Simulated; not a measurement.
# S2Rb, a composed functional: a self-consistent calculation at fixed positions

Program: an electronic-structure code (development build), plane waves with its own PAW datasets. The cell is a crystal's, with a point defect. It was generated, and needn't be a real material.

## Input

Lengths are in Å, energies in eV and positions fractional. Keys for the starting density, mixing and convergence are left out.

```yaml
crystal:
  lattice:
    - [4.255938, -0.006008, 0.056546]
    - [-2.133172, 3.645781, 0.055648]
    - [-2.029098, 1.38967, 7.426778]
  atoms:
    - { symbol: S, position: [0.299615, 0.726486, 0.701953] }
    - { symbol: S, position: [0.839059, 0.288584, 0.301822] }
    - { symbol: Rb, position: [0.987829, 0.083101, 0.964101] }
kpoints:
  mp_grid: { grid: [5, 5, 3], shift: [0.0, 0.0, 0.0] }
magnetization:
  spin_polarized: false
scf:
  occupations: { method: fermi_dirac }
  lower_state_search: "off"
hamiltonian:
  pseudopotentials: { kind: paw }
  xc: { exchange: { slater: 0.47, pbe: 0.53 }, correlation: pbe }
basis:
  ecutwfc: 420
```

## Result

- Free energy: -4956.5452 eV per cell, -1652.1817 eV per atom (its zero depends on the PAW datasets)
- Energy extrapolated to zero smearing: -4956.3796 eV per cell
- Valence electrons: 21
- k-points at the start of the run: 38
- Spin: not polarised

Electrons near each atom are the smooth valence density's integral over a sphere (radii in Å: S 1.32, Rb 1.40). The spheres may overlap, only waves up to 11 Å⁻¹ are summed, and the values aren't ionic charges.

| Atom | Electrons |
|---|---|
| S 1 | 4.87 |
| S 2 | 4.76 |
| Rb 3 | 7.49 |

Long-wave Fourier components of the smooth valence density, as its integral over the cell times exp(-iG·r), in electrons:

| h k l | d, Å | Re | Im |
|---|---|---|---|
| 0 0 1 | 7.419 | 4.10 | 1.77 |
| 0 0 2 | 3.710 | -0.91 | 2.38 |
| 1 0 0 | 3.646 | 5.87 | 0.03 |
| 1 -1 -1 | 3.630 | 7.11 | 1.01 |
| 0 1 0 | 3.566 | 3.06 | -2.40 |
| 0 1 1 | 3.508 | -0.81 | -1.14 |
| 1 -1 0 | 3.493 | -1.69 | 5.18 |
| 1 0 -1 | 3.436 | -0.73 | 1.79 |
| 1 0 1 | 3.130 | 8.63 | -0.82 |
| 1 -1 -2 | 3.069 | 8.03 | -0.81 |
| 0 1 -1 | 2.983 | 7.99 | -2.95 |
| 0 1 2 | 2.884 | 7.24 | -0.54 |
| 1 -1 1 | 2.836 | 3.50 | 2.41 |
| 1 0 -2 | 2.768 | 5.27 | -2.07 |

This state isn't known to be the ground state.
